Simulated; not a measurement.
# Tl2Pd2Dy2, a composed functional: a self-consistent calculation at fixed positions

Program: an electronic-structure code (development build), plane waves with its own PAW datasets. The cell is a known structure type with other elements put in, at an estimated volume. It was generated, and needn't be a real material.

## Input

Lengths are in Å, energies in eV and positions fractional. Keys for the starting density, mixing and convergence are left out.

```yaml
crystal:
  lattice:
    - [4.5943633, 0.0, 0.0]
    - [-2.29718165, 3.97883722, 0.0]
    - [0.0, 0.0, 7.58991769]
  atoms:
    - { symbol: Tl, position: [0.3333, 0.6667, 0.48] }
    - { symbol: Tl, position: [0.6666, 0.3333, 0.98] }
    - { symbol: Pd, position: [0.3333, 0.6667, 0.046] }
    - { symbol: Pd, position: [0.6666, 0.3333, 0.546] }
    - { symbol: Dy, position: [0.0, 0.0, 0.0] }
    - { symbol: Dy, position: [0.0, 0.0, 0.5] }
kpoints:
  mp_grid: { grid: [5, 5, 3], shift: [0.0, 0.0, 0.5] }
magnetization:
  spin_polarized: false
scf:
  occupations: { method: fermi_dirac }
  lower_state_search: "off"
hamiltonian:
  pseudopotentials: { kind: paw }
  xc: { exchange: { rpw86: 0.83, b88: 0.17 }, correlation: lda }
basis:
  ecutwfc: 420
```

## Result

- Free energy: -58832.6452 eV per cell, -9805.4409 eV per atom (its zero depends on the PAW datasets)
- Energy extrapolated to zero smearing: -58832.2337 eV per cell
- Valence electrons: 102
- k-points at the start of the run: 24
- Spin: not polarised

Electrons near each atom are the smooth valence density's integral over a sphere (radii in Å: Tl 1.40, Pd 1.40, Dy 1.40). The spheres may overlap, only waves up to 11 Å⁻¹ are summed, and the values aren't ionic charges.

| Atom | Electrons |
|---|---|
| Tl 1 | 11.75 |
| Tl 2 | 11.75 |
| Pd 3 | 17.61 |
| Pd 4 | 17.61 |
| Dy 5 | 18.36 |
| Dy 6 | 18.36 |

Long-wave Fourier components of the smooth valence density, as its integral over the cell times exp(-iG·r), in electrons:

| h k l | d, Å | Re | Im |
|---|---|---|---|
| 0 1 0 | 3.979 | 6.96 | 0.00 |
| 1 0 0 | 3.979 | 6.94 | -0.01 |
| 1 -1 0 | 3.979 | 6.94 | -0.01 |
| 0 0 2 | 3.795 | 69.0 | -10.6 |
| 0 1 1 | 3.524 | 8.19 | 7.91 |
| 0 1 -1 | 3.524 | -8.19 | 7.91 |
| 1 0 1 | 3.524 | -8.19 | -7.91 |
| 1 0 -1 | 3.524 | 8.19 | -7.90 |
| 1 -1 1 | 3.524 | 8.19 | 7.91 |
| 1 -1 -1 | 3.524 | -8.19 | 7.90 |
| 0 1 2 | 2.746 | 8.96 | 4.35 |
| 0 1 -2 | 2.746 | 8.96 | -4.35 |
| 1 0 2 | 2.746 | 8.95 | 4.35 |
| 1 0 -2 | 2.746 | 8.95 | -4.36 |

This state isn't known to be the ground state.
